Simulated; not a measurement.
# Fe, PBE: a self-consistent calculation at fixed positions

Program: an electronic-structure code (development build), plane waves with its own PAW datasets. The system is an isolated atom, molecule or cluster in a periodic box.

## Input

Lengths are in Å, energies in eV and positions fractional. Keys for the starting density, mixing and convergence are left out.

```yaml
crystal:
  lattice:
    - [11.488475, 0.0, 0.0]
    - [0.0, 10.417316, 0.0]
    - [0.0, 0.0, 9.389546]
  atoms:
    - { symbol: Fe, position: [0.33633, 0.314827, 0.717719] }
kpoints:
  mp_grid: { grid: [1, 1, 1], shift: [0.0, 0.0, 0.0] }
magnetization:
  spin_polarized: false
scf:
  occupations: { method: fermi_dirac }
  lower_state_search: "off"
hamiltonian:
  pseudopotentials: { kind: paw }
  xc: pbe
basis:
  ecutwfc: 420
```

## Result

- Free energy: -4472.9915 eV per cell, -4472.9915 eV per atom (its zero depends on the PAW datasets)
- Energy extrapolated to zero smearing: -4472.6105 eV per cell
- Valence electrons: 16
- k-points at the start of the run: 1
- Spin: not polarised

Electrons near each atom are the smooth valence density's integral over a sphere (radii in Å: Fe 1.40). The spheres may overlap, only waves up to 11 Å⁻¹ are summed, and the values aren't ionic charges.

| Atom | Electrons |
|---|---|
| Fe 1 | 14.79 |

Long-wave Fourier components of the smooth valence density, as its integral over the cell times exp(-iG·r), in electrons:

| h k l | d, Å | Re | Im |
|---|---|---|---|
| 1 0 0 | 11.489 | -8.01 | -13.3 |
| 0 1 0 | 10.417 | -6.11 | -14.2 |
| 0 0 1 | 9.389 | -3.08 | 15.0 |
| 1 1 0 | 7.717 | -8.72 | 12.2 |
| 1 -1 0 | 7.717 | 14.8 | -2.02 |
| 1 0 1 | 7.270 | 14.0 | -4.95 |
| 1 0 -1 | 7.270 | -10.9 | 10.1 |
| 0 1 1 | 6.974 | 14.5 | -3.00 |
| 0 1 -1 | 6.974 | -12.1 | 8.47 |
| 1 1 1 | 5.962 | -9.78 | -10.6 |
| 1 1 -1 | 5.962 | 13.2 | 5.85 |
| 1 -1 1 | 5.962 | -0.97 | 14.4 |
| 1 -1 -1 | 5.962 | -4.77 | -13.6 |
| 2 0 0 | 5.744 | -6.68 | 12.6 |

This state isn't known to be the ground state.
